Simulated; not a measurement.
# Ni4Se8, PBE: a self-consistent calculation at fixed positions

Program: an electronic-structure code (development build), plane waves with its own PAW datasets. The cell is a crystal's, with a point defect. It was generated, and needn't be a real material.

## Input

Lengths are in Å, energies in eV and positions fractional. Keys for the starting density, mixing and convergence are left out.

```yaml
crystal:
  lattice:
    - [6.029059, 0.030911, -0.071986]
    - [0.030911, 5.945106, -0.067445]
    - [-0.071986, -0.067445, 6.013545]
  atoms:
    - { symbol: Ni, position: [0.016386, 0.010042, 0.996618], spin: 2.0 }
    - { symbol: Ni, position: [0.497203, 0.002184, 0.516166], spin: 2.0 }
    - { symbol: Ni, position: [0.507712, 0.491222, 0.024032], spin: 2.0 }
    - { symbol: Se, position: [0.990498, 0.493655, 0.505273] }
    - { symbol: Se, position: [0.37437, 0.378107, 0.389831] }
    - { symbol: Se, position: [0.137349, 0.598583, 0.904517] }
    - { symbol: Se, position: [0.878107, 0.10753, 0.627975] }
    - { symbol: Se, position: [0.620532, 0.890866, 0.111359] }
    - { symbol: Se, position: [0.640928, 0.597985, 0.630035] }
    - { symbol: Se, position: [0.886255, 0.38471, 0.1435] }
    - { symbol: Se, position: [0.117439, 0.880705, 0.397039] }
    - { symbol: Ni, position: [0.375126, 0.119735, 0.917952], spin: 2.0 }
kpoints:
  mp_grid: { grid: [3, 3, 3], shift: [0.5, 0.5, 0.0] }
magnetization:
  spin_polarized: true
scf:
  occupations: { method: fermi_dirac }
hamiltonian:
  pseudopotentials: { kind: paw }
  xc: pbe
total_charge: -1
basis:
  ecutwfc: 420
```

## Result

- Free energy: -67096.1058 eV per cell, -5591.3421 eV per atom (its zero depends on the PAW datasets)
- Energy extrapolated to zero smearing: -67095.9364 eV per cell
- Valence electrons: 201
- k-points at the start of the run: 14
- Spin: collinear

Electrons near each atom are the smooth valence density's integral over a sphere (radii in Å: Ni 1.38, Se 1.40). The spheres may overlap, only waves up to 11 Å⁻¹ are summed, and the values aren't ionic charges. The spin moments are the program's own, from other spheres that don't overlap.

| Atom | Electrons | Spin moment, μB |
|---|---|---|
| Ni 1 | 17.67 | 0.01 |
| Ni 2 | 17.62 | 0.03 |
| Ni 3 | 17.74 | 0.01 |
| Se 4 | 15.47 | 0.00 |
| Se 5 | 15.13 | 0.00 |
| Se 6 | 15.08 | 0.00 |
| Se 7 | 15.14 | 0.00 |
| Se 8 | 15.09 | 0.00 |
| Se 9 | 15.15 | 0.00 |
| Se 10 | 15.21 | 0.00 |
| Se 11 | 15.12 | 0.00 |
| Ni 12 | 17.54 | 0.05 |

Long-wave Fourier components of the smooth valence density, as its integral over the cell times exp(-iG·r), in electrons:

| h k l | d, Å | Re | Im |
|---|---|---|---|
| 1 0 0 | 6.027 | -2.94 | -2.57 |
| 0 0 1 | 6.011 | 6.39 | -1.17 |
| 0 1 0 | 5.944 | 3.05 | -7.06 |
| 1 0 -1 | 4.308 | -1.18 | -6.06 |
| 0 1 -1 | 4.275 | 0.87 | -7.13 |
| 1 1 0 | 4.253 | -1.90 | -1.93 |
| 1 -1 0 | 4.211 | 3.05 | -5.56 |
| 1 0 1 | 4.207 | -3.87 | -5.89 |
| 0 1 1 | 4.180 | -0.27 | 1.59 |
| 1 1 -1 | 3.527 | 12.6 | 0.55 |
| 1 -1 -1 | 3.450 | 17.8 | -0.42 |
| 1 -1 1 | 3.448 | 17.9 | 1.61 |
| 1 1 1 | 3.420 | 13.5 | -1.11 |
| 2 0 0 | 3.014 | 51.0 | 0.65 |

This state isn't known to be the ground state.
